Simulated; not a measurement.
# Cu2Al2O4, r2SCAN +U: a self-consistent calculation at fixed positions

Program: an electronic-structure code (development build), plane waves with its own PAW datasets. The cell matches entry 9008313 of the Crystallography Open Database, at 1.034 times its volume per atom.

## Input

Lengths are in Å, energies in eV and positions fractional. Keys for the starting density, mixing and convergence are left out.

```yaml
crystal:
  lattice:
    - [2.88996996, 0.0, 0.0]
    - [-1.44498498, 2.50278679, 0.0]
    - [0.0, 0.0, 11.41932497]
  atoms:
    - { symbol: Cu, position: [0.33333, 0.66667, 0.25] }
    - { symbol: Cu, position: [0.66666, 0.33333, 0.75] }
    - { symbol: Al, position: [0.0, 0.0, 0.0] }
    - { symbol: Al, position: [0.0, 0.0, 0.5] }
    - { symbol: O, position: [0.33333, 0.66667, 0.0859] }
    - { symbol: O, position: [0.66666, 0.33333, 0.5859] }
    - { symbol: O, position: [0.33333, 0.66667, 0.4141] }
    - { symbol: O, position: [0.66667, 0.33334, 0.9141] }
kpoints:
  mp_grid: { grid: [7, 7, 2], shift: [0.0, 0.0, 0.5] }
magnetization:
  spin_polarized: false
scf:
  occupations: { method: fermi_dirac, width: 0.1348 }
hamiltonian:
  pseudopotentials: { kind: paw }
  xc: r2scan
  hubbard:
    projectors: all-electron-ortho-atomic
    sites: [{ species: Cu, l: d, u_eff: 6.45 }]
basis:
  ecutwfc: 500
```

## Result

- Free energy: -16623.9471 eV per cell, -2077.9934 eV per atom (its zero depends on the PAW datasets)
- Energy extrapolated to zero smearing: -16623.9471 eV per cell
- Valence electrons: 68
- k-points at the start of the run: 8
- Spin: not polarised

Electrons near each atom are the smooth valence density's integral over a sphere (radii in Å: Cu 1.40, Al 1.40, O 0.95). The spheres may overlap, only waves up to 11 Å⁻¹ are summed, and the values aren't ionic charges.

| Atom | Electrons |
|---|---|
| Cu 1 | 18.91 |
| Cu 2 | 18.91 |
| Al 3 | 3.60 |
| Al 4 | 3.60 |
| O 5 | 5.88 |
| O 6 | 5.88 |
| O 7 | 5.88 |
| O 8 | 5.88 |

Eigenvalues of the Hubbard occupation matrices (for one spin):

- Cu 1 3d: 0.91 1.00 1.00 1.00 1.00
- Cu 2 3d: 0.91 1.00 1.00 1.00 1.00

Long-wave Fourier components of the smooth valence density, as its integral over the cell times exp(-iG·r), in electrons:

| h k l | d, Å | Re | Im |
|---|---|---|---|
| 0 0 2 | 5.710 | -20.7 | 0.00 |
| 0 0 4 | 2.855 | 19.6 | 0.00 |
| 1 0 0 | 2.503 | -21.0 | 0.00 |
| 1 -1 0 | 2.503 | -21.0 | 0.00 |
| 0 1 0 | 2.503 | -21.0 | 0.00 |
| 0 1 1 | 2.445 | 29.6 | 0.00 |
| 0 1 -1 | 2.445 | -29.6 | 0.00 |
| 1 0 1 | 2.445 | -29.6 | 0.00 |
| 1 0 -1 | 2.445 | 29.6 | 0.00 |
| 1 -1 1 | 2.445 | 29.6 | 0.00 |
| 1 -1 -1 | 2.445 | -29.6 | 0.00 |
| 0 1 2 | 2.292 | 9.25 | 0.00 |
| 0 1 -2 | 2.292 | 9.25 | 0.00 |
| 1 0 2 | 2.292 | 9.25 | 0.00 |

This state isn't known to be the ground state.
